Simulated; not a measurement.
# Ag2Er2, PBE +U: a self-consistent calculation at fixed positions

Program: an electronic-structure code (development build), plane waves with its own PAW datasets. The cell matches entry 1509303 of the Crystallography Open Database, at 0.976 times its volume per atom.

## Input

Lengths are in Å, energies in eV and positions fractional. Keys for the starting density, mixing and convergence are left out.

```yaml
crystal:
  lattice:
    - [3.54557283, 3.54557283, 0.0]
    - [0.0, 3.54557283, 3.54557283]
    - [3.54557283, 0.0, 3.54557283]
  atoms:
    - { symbol: Ag, position: [0.0, 0.0, 0.0], spin: 0.0 }
    - { symbol: Ag, position: [0.5, 0.5, 0.5], spin: 0.0 }
    - { symbol: Er, position: [0.25, 0.25, 0.25], spin: 3.0 }
    - { symbol: Er, position: [0.75, 0.75, 0.75], spin: -3.0 }
kpoints:
  mp_grid: { grid: [5, 5, 5], shift: [0.0, 0.0, 0.0] }
magnetization:
  spin_polarized: true
scf:
  occupations: { method: cold, width: 0.0639 }
hamiltonian:
  pseudopotentials: { kind: paw }
  xc: pbe
  hubbard:
    projectors: all-electron-ortho-atomic
    sites: [{ species: Er, l: f, u_eff: 6.61 }]
basis:
  ecutwfc: 420
```

## Result

- Free energy: -39355.2638 eV per cell, -9838.8160 eV per atom (its zero depends on the PAW datasets)
- Energy extrapolated to zero smearing: -39355.2655 eV per cell
- Valence electrons: 82
- k-points at the start of the run: 63 (the crystal's symmetry wasn't imposed)
- Spin: collinear
- Total spin moment of the cell: about 0.0 μB

Electrons near each atom are the smooth valence density's integral over a sphere (radii in Å: Ag 1.40, Er 1.40). The spheres may overlap, only waves up to 11 Å⁻¹ are summed, and the values aren't ionic charges. The spin moments are the program's own, from other spheres that don't overlap.

| Atom | Electrons | Spin moment, μB |
|---|---|---|
| Ag 1 | 18.19 | 0.00 |
| Ag 2 | 18.19 | 0.00 |
| Er 3 | 19.80 | 3.04 |
| Er 4 | 19.80 | -3.04 |

Long-wave Fourier components of the smooth valence density, as its integral over the cell times exp(-iG·r), in electrons:

| h k l | d, Å | Re | Im |
|---|---|---|---|
| 0 1 1 | 3.546 | -3.45 | 0.00 |
| 1 0 1 | 3.546 | -3.45 | 0.00 |
| 1 1 0 | 3.546 | -3.45 | 0.00 |
| 0 1 -1 | 2.507 | 46.7 | 0.00 |
| 1 0 -1 | 2.507 | 46.7 | 0.00 |
| 1 1 2 | 2.507 | 46.7 | 0.00 |
| 1 2 1 | 2.507 | 46.7 | 0.00 |
| 1 -1 0 | 2.507 | 46.7 | 0.00 |
| 2 1 1 | 2.507 | 46.7 | 0.00 |
| 0 0 2 | 2.047 | -3.81 | 0.00 |
| 0 2 0 | 2.047 | -3.81 | 0.00 |
| 2 0 0 | 2.047 | -3.81 | 0.00 |
| 2 2 2 | 2.047 | -3.81 | 0.00 |
| 0 2 2 | 1.773 | 31.1 | 0.00 |

A later search on this cell and these settings reached a lower state, so the state above isn't the ground state. An open f shell has many self-consistent states, and a run often ends in a higher one.
